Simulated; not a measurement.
# Tm2In6, PBE +U: a self-consistent calculation at fixed positions

Program: an electronic-structure code (development build), plane waves with its own PAW datasets. The cell matches entry 1538914 of the Crystallography Open Database, at 0.965 times its volume per atom.

## Input

Lengths are in Å, energies in eV and positions fractional. Keys for the starting density, mixing and convergence are left out.

```yaml
crystal:
  lattice:
    - [4.40189681, 4.40189681, 0.0]
    - [4.40189681, -4.40189681, 0.0]
    - [0.0, 0.0, 4.40189681]
  atoms:
    - { symbol: Tm, position: [0.0, 0.0, 0.0], spin: 2.0 }
    - { symbol: Tm, position: [0.5, 0.5, 0.0], spin: -2.0 }
    - { symbol: In, position: [0.25, 0.75, 0.5], spin: 0.0 }
    - { symbol: In, position: [0.75, 0.25, 0.5], spin: 0.0 }
    - { symbol: In, position: [0.25, 0.25, 0.5], spin: 0.0 }
    - { symbol: In, position: [0.75, 0.75, 0.5], spin: 0.0 }
    - { symbol: In, position: [0.0, 0.5, 0.0], spin: 0.0 }
    - { symbol: In, position: [0.5, 0.0, 0.0], spin: 0.0 }
kpoints:
  mp_grid: { grid: [3, 3, 4], shift: [0.0, 0.0, 0.0] }
magnetization:
  spin_polarized: true
scf:
  occupations: { method: fermi_dirac, width: 0.038 }
hamiltonian:
  pseudopotentials: { kind: paw }
  xc: pbe
  hubbard:
    projectors: all-electron-ortho-atomic
    sites: [{ species: Tm, l: f, u_eff: 7.46 }]
basis:
  ecutwfc: 420
```

## Result

- Free energy: -59410.4924 eV per cell, -7426.3115 eV per atom (its zero depends on the PAW datasets)
- Energy extrapolated to zero smearing: -59410.4884 eV per cell
- Valence electrons: 124
- k-points at the start of the run: 19 (the crystal's symmetry wasn't imposed)
- Spin: collinear
- Total spin moment of the cell: about 0.0 μB

Electrons near each atom are the smooth valence density's integral over a sphere (radii in Å: Tm 1.40, In 1.40). The spheres may overlap, only waves up to 11 Å⁻¹ are summed, and the values aren't ionic charges. The spin moments are the program's own, from other spheres that don't overlap.

| Atom | Electrons | Spin moment, μB |
|---|---|---|
| Tm 1 | 21.16 | 1.03 |
| Tm 2 | 21.16 | -1.03 |
| In 3 | 11.67 | 0.00 |
| In 4 | 11.67 | 0.00 |
| In 5 | 11.67 | 0.00 |
| In 6 | 11.67 | 0.00 |
| In 7 | 11.66 | 0.00 |
| In 8 | 11.66 | 0.00 |

Long-wave Fourier components of the smooth valence density, as its integral over the cell times exp(-iG·r), in electrons:

| h k l | d, Å | Re | Im |
|---|---|---|---|
| 0 0 1 | 4.402 | 18.1 | 0.00 |
| 1 1 0 | 4.402 | 18.2 | 0.00 |
| 1 -1 0 | 4.402 | 18.2 | 0.00 |
| 0 2 0 | 3.113 | 16.7 | 0.00 |
| 1 1 1 | 3.113 | 16.7 | 0.00 |
| 1 1 -1 | 3.113 | 16.7 | 0.00 |
| 1 -1 1 | 3.113 | 16.7 | 0.00 |
| 1 -1 -1 | 3.113 | 16.7 | 0.00 |
| 2 0 0 | 3.113 | 16.7 | 0.00 |
| 0 2 1 | 2.541 | 66.9 | 0.00 |
| 0 2 -1 | 2.541 | 66.9 | 0.00 |
| 2 0 1 | 2.541 | 66.9 | 0.00 |
| 2 0 -1 | 2.541 | 66.9 | 0.00 |
| 0 0 2 | 2.201 | 57.7 | 0.00 |

This state isn't known to be the ground state. An open f shell has many self-consistent states, and a run often ends in a higher one.
